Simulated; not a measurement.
# I2Cl4BiCsPd, LDA: a self-consistent calculation at fixed positions

Program: an electronic-structure code (development build), plane waves with its own PAW datasets. The cell is a crystal's, with a point defect. It was generated, and needn't be a real material.

## Input

Lengths are in Å, energies in eV and positions fractional. Keys for the starting density, mixing and convergence are left out.

```yaml
crystal:
  lattice:
    - [-3.958763, 4.093868, 4.28304]
    - [4.106058, -4.154489, 4.471427]
    - [3.795221, 3.990947, -4.337967]
  atoms:
    - { symbol: I, position: [0.351131, 0.343307, 0.988279] }
    - { symbol: I, position: [0.652416, 0.636555, 0.008747] }
    - { symbol: Cl, position: [0.199448, 0.18681, 0.411156] }
    - { symbol: Cl, position: [0.226909, 0.820954, 0.031035] }
    - { symbol: Cl, position: [0.784231, 0.787805, 0.573639] }
    - { symbol: Cl, position: [0.813165, 0.201587, 0.003867] }
    - { symbol: Bi, position: [0.757427, 0.257828, 0.499682] }
    - { symbol: Cs, position: [0.252808, 0.715697, 0.492587] }
    - { symbol: Pd, position: [0.989986, 0.980456, 0.0031] }
kpoints:
  mp_grid: { grid: [3, 3, 3], shift: [0.5, 0.5, 0.5] }
magnetization:
  spin_polarized: false
scf:
  occupations: { method: fermi_dirac, width: 0.1434 }
  lower_state_search: "off"
hamiltonian:
  pseudopotentials: { kind: paw }
  xc: lda
basis:
  ecutwfc: 420
```

## Result

- Free energy: -43327.5663 eV per cell, -4814.1740 eV per atom (its zero depends on the PAW datasets)
- Energy extrapolated to zero smearing: -43327.4027 eV per cell
- Valence electrons: 104
- k-points at the start of the run: 14
- Spin: not polarised

Electrons near each atom are the smooth valence density's integral over a sphere (radii in Å: I 1.40, Cl 1.28, Bi 1.40, Cs 1.40, Pd 1.40). The spheres may overlap, only waves up to 11 Å⁻¹ are summed, and the values aren't ionic charges.

| Atom | Electrons |
|---|---|
| I 1 | 15.11 |
| I 2 | 15.12 |
| Cl 3 | 6.19 |
| Cl 4 | 6.17 |
| Cl 5 | 6.14 |
| Cl 6 | 6.16 |
| Bi 7 | 12.51 |
| Cs 8 | 6.67 |
| Pd 9 | 17.45 |

Long-wave Fourier components of the smooth valence density, as its integral over the cell times exp(-iG·r), in electrons:

| h k l | d, Å | Re | Im |
|---|---|---|---|
| 0 1 -1 | 5.974 | 4.03 | 7.21 |
| 0 1 0 | 5.960 | 4.14 | -5.04 |
| 1 0 0 | 5.899 | 5.49 | 6.67 |
| 1 0 -1 | 5.766 | 4.07 | -4.12 |
| 1 -1 0 | 5.764 | 28.4 | -1.45 |
| 0 0 1 | 5.535 | 27.1 | -2.07 |
| 1 1 -1 | 4.375 | 12.5 | 2.91 |
| 1 -1 1 | 4.040 | 36.5 | -2.36 |
| 1 -1 -1 | 3.946 | 37.3 | -3.64 |
| 0 2 -1 | 3.542 | 22.1 | 4.57 |
| 1 1 0 | 3.457 | 19.7 | -0.58 |
| 2 0 -1 | 3.430 | 21.0 | 2.26 |
| 1 1 -2 | 3.408 | 21.8 | 2.14 |
| 1 -2 1 | 3.407 | -9.81 | 5.28 |

This state isn't known to be the ground state.
